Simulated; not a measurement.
# Sr2H2I2, r2SCAN: a self-consistent calculation at fixed positions

Program: an electronic-structure code (development build), plane waves with its own PAW datasets. The cell matches entry 9009184 of the Crystallography Open Database, at 1.036 times its volume per atom.

## Input

Lengths are in Å, energies in eV and positions fractional. Keys for the starting density, mixing and convergence are left out.

```yaml
crystal:
  lattice:
    - [4.422146, 0.0, 0.0]
    - [0.0, 4.422146, 0.0]
    - [0.0, 0.0, 8.548876]
  atoms:
    - { symbol: Sr, position: [0.0, 0.5, 0.2] }
    - { symbol: Sr, position: [0.5, 0.0, 0.8] }
    - { symbol: H, position: [0.0, 0.0, 0.0] }
    - { symbol: H, position: [0.5, 0.5, 0.0] }
    - { symbol: I, position: [0.0, 0.5, 0.7] }
    - { symbol: I, position: [0.5, 0.0, 0.3] }
kpoints:
  mp_grid: { grid: [4, 4, 2], shift: [0.0, 0.0, 0.0] }
magnetization:
  spin_polarized: false
scf:
  occupations: { method: fermi_dirac }
  lower_state_search: "off"
hamiltonian:
  pseudopotentials: { kind: paw }
  xc: r2scan
basis:
  ecutwfc: 500
```

## Result

- Free energy: -22205.2696 eV per cell, -3700.8783 eV per atom (its zero depends on the PAW datasets)
- Energy extrapolated to zero smearing: -22205.2696 eV per cell
- Valence electrons: 56
- k-points at the start of the run: 12
- Spin: not polarised

Electrons near each atom are the smooth valence density's integral over a sphere (radii in Å: Sr 1.40, H 0.66, I 1.40). The spheres may overlap, only waves up to 11 Å⁻¹ are summed, and the values aren't ionic charges.

| Atom | Electrons |
|---|---|
| Sr 1 | 7.96 |
| Sr 2 | 7.96 |
| H 3 | 0.61 |
| H 4 | 0.61 |
| I 5 | 15.20 |
| I 6 | 15.20 |

Long-wave Fourier components of the smooth valence density, as its integral over the cell times exp(-iG·r), in electrons:

| h k l | d, Å | Re | Im |
|---|---|---|---|
| 0 0 1 | 8.549 | -2.21 | 0.00 |
| 0 0 2 | 4.274 | -29.1 | 0.00 |
| 0 1 1 | 3.928 | 0.00 | -12.1 |
| 0 1 -1 | 3.928 | 0.00 | 12.1 |
| 1 0 1 | 3.928 | 0.00 | 12.1 |
| 1 0 -1 | 3.928 | 0.00 | -12.1 |
| 1 1 0 | 3.127 | -28.9 | 0.00 |
| 1 -1 0 | 3.127 | -28.9 | 0.00 |
| 0 1 2 | 3.073 | 0.00 | 17.8 |
| 0 1 -2 | 3.073 | 0.00 | -17.8 |
| 1 0 2 | 3.073 | 0.00 | -17.8 |
| 1 0 -2 | 3.073 | 0.00 | 17.8 |
| 1 1 1 | 2.937 | 4.97 | 0.00 |
| 1 1 -1 | 2.937 | 4.97 | 0.00 |

This state isn't known to be the ground state.
